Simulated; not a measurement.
# Dy2Te2, r2SCAN: a self-consistent calculation at fixed positions

Program: an electronic-structure code (development build), plane waves with its own PAW datasets. The cell is a known structure type with other elements put in, at an estimated volume. It was generated, and needn't be a real material.

## Input

Lengths are in Å, energies in eV and positions fractional. Keys for the starting density, mixing and convergence are left out.

```yaml
crystal:
  lattice:
    - [6.33160503, 3.16580251, 3.16580251]
    - [3.16580251, 6.33160503, 3.16580251]
    - [3.16580251, 3.16580251, 6.33160503]
  atoms:
    - { symbol: Dy, position: [0.0, 0.0, 0.0], spin: 4.0 }
    - { symbol: Dy, position: [0.5, 0.5, 0.5], spin: -4.0 }
    - { symbol: Te, position: [0.25, 0.25, 0.25] }
    - { symbol: Te, position: [0.75, 0.75, 0.75] }
kpoints:
  mp_grid: { grid: [5, 5, 5], shift: [0.5, 0.5, 0.5] }
magnetization:
  spin_polarized: true
scf:
  occupations: { method: fermi_dirac, width: 0.0458 }
hamiltonian:
  pseudopotentials: { kind: paw }
  xc: r2scan
basis:
  ecutwfc: 500
```

## Result

- Free energy: -35233.1961 eV per cell, -8808.2990 eV per atom (its zero depends on the PAW datasets)
- Energy extrapolated to zero smearing: -35233.1625 eV per cell
- Valence electrons: 72
- k-points at the start of the run: 63 (the crystal's symmetry wasn't imposed)
- Spin: collinear
- Total spin moment of the cell: about 0.0 μB

Electrons near each atom are the smooth valence density's integral over a sphere (radii in Å: Dy 1.40, Te 1.40). The spheres may overlap, only waves up to 11 Å⁻¹ are summed, and the values aren't ionic charges. The spin moments are the program's own, from other spheres that don't overlap.

| Atom | Electrons | Spin moment, μB |
|---|---|---|
| Dy 1 | 17.80 | 4.37 |
| Dy 2 | 17.80 | -4.37 |
| Te 3 | 14.31 | 0.00 |
| Te 4 | 14.31 | 0.00 |

Long-wave Fourier components of the smooth valence density, as its integral over the cell times exp(-iG·r), in electrons:

| h k l | d, Å | Re | Im |
|---|---|---|---|
| 0 1 1 | 3.656 | 6.54 | 0.00 |
| 1 0 1 | 3.656 | 6.54 | 0.00 |
| 1 1 0 | 3.656 | 6.54 | 0.00 |
| 2 2 2 | 3.656 | 6.54 | 0.00 |
| 1 1 2 | 3.166 | 46.0 | 0.00 |
| 1 2 1 | 3.166 | 46.0 | 0.00 |
| 2 1 1 | 3.166 | 46.0 | 0.00 |
| 0 1 -1 | 2.239 | 33.6 | 0.00 |
| 1 0 -1 | 2.239 | 33.6 | 0.00 |
| 1 -1 0 | 2.239 | 33.6 | 0.00 |
| 2 3 3 | 2.239 | 33.6 | 0.00 |
| 3 2 3 | 2.239 | 33.6 | 0.00 |
| 3 3 2 | 2.239 | 33.6 | 0.00 |
| 0 0 2 | 1.909 | 5.46 | 0.00 |

This state isn't known to be the ground state. An open f shell has many self-consistent states, and a run often ends in a higher one.
